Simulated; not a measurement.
# S2Ag2Cu2, PBEsol: a self-consistent calculation at fixed positions

Program: an electronic-structure code (development build), plane waves with its own PAW datasets. The cell is strained, with displaced atoms. It was generated, and needn't be a real material. It carries a charge of -2 e.

## Input

Lengths are in Å, energies in eV and positions fractional. Keys for the starting density, mixing and convergence are left out.

```yaml
crystal:
  lattice:
    - [2.026604, 3.496063, -0.07079]
    - [1.960636, -3.455848, 0.123272]
    - [-0.103283, 0.232817, -8.212844]
  atoms:
    - { symbol: S, position: [0.780068, 0.215165, 0.743661] }
    - { symbol: S, position: [0.143931, 0.830247, 0.272488] }
    - { symbol: Ag, position: [0.996645, 0.95505, 0.981907] }
    - { symbol: Ag, position: [0.050711, 0.03548, 0.51783] }
    - { symbol: Cu, position: [0.492422, 0.530988, 0.786974] }
    - { symbol: Cu, position: [0.46714, 0.425835, 0.27561] }
kpoints:
  mp_grid: { grid: [5, 5, 3], shift: [0.5, 0.0, 0.0] }
magnetization:
  spin_polarized: false
scf:
  occupations: { method: fermi_dirac, width: 0.0197 }
  lower_state_search: "off"
hamiltonian:
  pseudopotentials: { kind: paw }
  xc: pbesol
total_charge: -2
basis:
  ecutwfc: 420
```

## Result

- Free energy: -29968.6342 eV per cell, -4994.7724 eV per atom (its zero depends on the PAW datasets)
- Energy extrapolated to zero smearing: -29968.6330 eV per cell
- Valence electrons: 90
- k-points at the start of the run: 38
- Spin: not polarised

Electrons near each atom are the smooth valence density's integral over a sphere (radii in Å: S 1.32, Ag 1.40, Cu 1.40). The spheres may overlap, only waves up to 11 Å⁻¹ are summed, and the values aren't ionic charges.

| Atom | Electrons |
|---|---|
| S 1 | 5.68 |
| S 2 | 5.84 |
| Ag 3 | 18.22 |
| Ag 4 | 18.45 |
| Cu 5 | 18.98 |
| Cu 6 | 18.93 |

Long-wave Fourier components of the smooth valence density, as the integral over the cell of the density times exp(-iG·r), in electrons:

| h k l | d, Å | Re | Im |
|---|---|---|---|
| 0 0 1 | 8.201 | 0.36 | 3.85 |
| 0 0 2 | 4.101 | -8.08 | 13.3 |
| 1 0 0 | 3.488 | -0.98 | -7.33 |
| 1 -1 0 | 3.471 | 52.9 | -6.88 |
| 0 1 0 | 3.426 | -0.04 | -3.49 |
| 1 -1 1 | 3.264 | -9.73 | 0.87 |
| 0 1 -1 | 3.220 | 2.53 | 7.10 |
| 1 0 1 | 3.216 | -7.84 | 6.50 |
| 1 0 -1 | 3.204 | 6.37 | 3.36 |
| 1 -1 -1 | 3.134 | 11.3 | -1.59 |
| 0 1 1 | 3.106 | -5.97 | 8.93 |
| 0 0 3 | 2.734 | -1.27 | 9.32 |
| 1 -1 2 | 2.727 | 1.16 | 7.73 |
| 0 1 -2 | 2.697 | 45.4 | 14.2 |

This state isn't known to be the ground state.
